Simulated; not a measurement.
# Sn4Cu4La2, PBE: a self-consistent calculation at fixed positions

Program: an electronic-structure code (development build), plane waves with its own PAW datasets. The cell is strained, with displaced atoms. It was generated, and needn't be a real material.

## Input

Lengths are in Å, energies in eV and positions fractional. Keys for the starting density, mixing and convergence are left out.

```yaml
crystal:
  lattice:
    - [4.468992, 0.013842, 0.07824]
    - [0.013842, 4.496174, 0.034189]
    - [0.184191, 0.080488, 10.810677]
  atoms:
    - { symbol: Sn, position: [0.972883, 0.479557, 0.886038] }
    - { symbol: Sn, position: [0.462331, 0.943686, 0.096573] }
    - { symbol: Cu, position: [0.021314, 0.419913, 0.646985] }
    - { symbol: Cu, position: [0.493644, 0.046766, 0.365102] }
    - { symbol: La, position: [0.001575, 0.590388, 0.271132] }
    - { symbol: La, position: [0.489201, 0.011622, 0.763074] }
    - { symbol: Sn, position: [0.912141, 0.062262, 0.521333] }
    - { symbol: Sn, position: [0.498529, 0.525895, 0.503165] }
    - { symbol: Cu, position: [0.01584, 0.865144, 0.014499] }
    - { symbol: Cu, position: [0.506603, 0.461901, 0.0033] }
kpoints:
  mp_grid: { grid: [4, 4, 2], shift: [0.5, 0.5, 0.5] }
magnetization:
  spin_polarized: false
scf:
  occupations: { method: fermi_dirac }
  lower_state_search: "off"
hamiltonian:
  pseudopotentials: { kind: paw }
  xc: pbe
basis:
  ecutwfc: 420
```

## Result

- Free energy: -63098.8094 eV per cell, -6309.8809 eV per atom (its zero depends on the PAW datasets)
- Energy extrapolated to zero smearing: -63098.7360 eV per cell
- Valence electrons: 154
- k-points at the start of the run: 16
- Spin: not polarised

Electrons near each atom are the smooth valence density's integral over a sphere (radii in Å: Sn 1.40, Cu 1.40, La 1.40). The spheres may overlap, only waves up to 11 Å⁻¹ are summed, and the values aren't ionic charges.

| Atom | Electrons |
|---|---|
| Sn 1 | 12.56 |
| Sn 2 | 12.60 |
| Cu 3 | 18.87 |
| Cu 4 | 18.52 |
| La 5 | 8.20 |
| La 6 | 8.20 |
| Sn 7 | 12.60 |
| Sn 8 | 12.42 |
| Cu 9 | 18.98 |
| Cu 10 | 18.76 |

Long-wave Fourier components of the smooth valence density, as its integral over the cell times exp(-iG·r), in electrons:

| h k l | d, Å | Re | Im |
|---|---|---|---|
| 0 0 1 | 10.805 | 7.55 | 2.07 |
| 0 0 2 | 5.402 | 40.7 | -2.93 |
| 0 1 0 | 4.496 | -3.98 | -1.25 |
| 1 0 0 | 4.467 | -1.64 | 0.40 |
| 1 0 1 | 4.179 | -1.18 | 20.1 |
| 0 1 1 | 4.173 | 6.34 | -3.80 |
| 0 1 -1 | 4.129 | -15.6 | 43.6 |
| 1 0 -1 | 4.079 | 2.36 | -30.2 |
| 0 0 3 | 3.602 | 33.6 | -5.67 |
| 1 0 2 | 3.502 | -9.83 | -12.0 |
| 0 1 2 | 3.481 | -1.22 | 14.4 |
| 0 1 -2 | 3.431 | -4.92 | -0.12 |
| 1 0 -2 | 3.386 | -2.05 | 20.2 |
| 1 1 0 | 3.178 | -8.99 | 6.64 |

This state isn't known to be the ground state.
